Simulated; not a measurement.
# Ge6O6Bi, PBE: a self-consistent calculation at fixed positions

Program: an electronic-structure code (development build), plane waves with its own PAW datasets. The cell is a known structure type with other elements put in, at an estimated volume. It was generated, and needn't be a real material.

## Input

Lengths are in Å, energies in eV and positions fractional. Keys for the starting density, mixing and convergence are left out.

```yaml
crystal:
  lattice:
    - [4.973687, 0.0, 0.0]
    - [-2.486844, 4.307342, 0.0]
    - [0.0, 0.0, 7.782891]
  atoms:
    - { symbol: Ge, position: [0.0, 0.0, 0.166] }
    - { symbol: Ge, position: [0.0, 0.0, 0.834] }
    - { symbol: O, position: [0.5, 0.0, 0.252] }
    - { symbol: O, position: [0.5, 0.5, 0.252] }
    - { symbol: O, position: [0.0, 0.5, 0.252] }
    - { symbol: O, position: [0.0, 0.5, 0.748] }
    - { symbol: O, position: [0.5, 0.5, 0.748] }
    - { symbol: O, position: [0.5, 0.0, 0.748] }
    - { symbol: Bi, position: [0.0, 0.0, 0.5] }
    - { symbol: Ge, position: [0.3333, 0.6667, 0.0] }
    - { symbol: Ge, position: [0.6666, 0.3333, 0.0] }
    - { symbol: Ge, position: [0.3333, 0.6667, 0.5] }
    - { symbol: Ge, position: [0.6666, 0.3333, 0.5] }
kpoints:
  mp_grid: { grid: [4, 4, 3], shift: [0.0, 0.0, 0.5] }
magnetization:
  spin_polarized: false
scf:
  occupations: { method: fermi_dirac, width: 0.037 }
  lower_state_search: "off"
hamiltonian:
  pseudopotentials: { kind: paw }
  xc: pbe
basis:
  ecutwfc: 420
```

## Result

- Free energy: -41552.7396 eV per cell, -3196.3646 eV per atom (its zero depends on the PAW datasets)
- Energy extrapolated to zero smearing: -41552.7056 eV per cell
- Valence electrons: 135
- k-points at the start of the run: 14
- Spin: not polarised

Electrons near each atom are the smooth valence density's integral over a sphere (radii in Å: Ge 1.40, O 0.95, Bi 1.40). The spheres may overlap, only waves up to 11 Å⁻¹ are summed, and the values aren't ionic charges.

| Atom | Electrons |
|---|---|
| Ge 1 | 12.71 |
| Ge 2 | 12.71 |
| O 3 | 5.47 |
| O 4 | 5.47 |
| O 5 | 5.47 |
| O 6 | 5.47 |
| O 7 | 5.47 |
| O 8 | 5.47 |
| Bi 9 | 12.99 |
| Ge 10 | 12.57 |
| Ge 11 | 12.57 |
| Ge 12 | 12.69 |
| Ge 13 | 12.69 |

Long-wave Fourier components of the smooth valence density, as its integral over the cell times exp(-iG·r), in electrons:

| h k l | d, Å | Re | Im |
|---|---|---|---|
| 0 0 1 | 7.783 | -0.76 | 0.00 |
| 0 1 0 | 4.307 | 0.14 | 0.00 |
| 1 0 0 | 4.307 | 0.13 | -0.01 |
| 1 -1 0 | 4.307 | 0.13 | -0.01 |
| 0 0 2 | 3.891 | 12.2 | 0.00 |
| 0 1 1 | 3.769 | 1.24 | 0.00 |
| 0 1 -1 | 3.769 | 1.24 | 0.00 |
| 1 0 1 | 3.769 | 1.24 | 0.00 |
| 1 0 -1 | 3.769 | 1.24 | 0.00 |
| 1 -1 1 | 3.769 | 1.24 | 0.00 |
| 1 -1 -1 | 3.769 | 1.24 | 0.00 |
| 0 1 2 | 2.888 | -11.8 | 0.00 |
| 0 1 -2 | 2.888 | -11.8 | 0.00 |
| 1 0 2 | 2.888 | -11.8 | -0.01 |

This state isn't known to be the ground state.
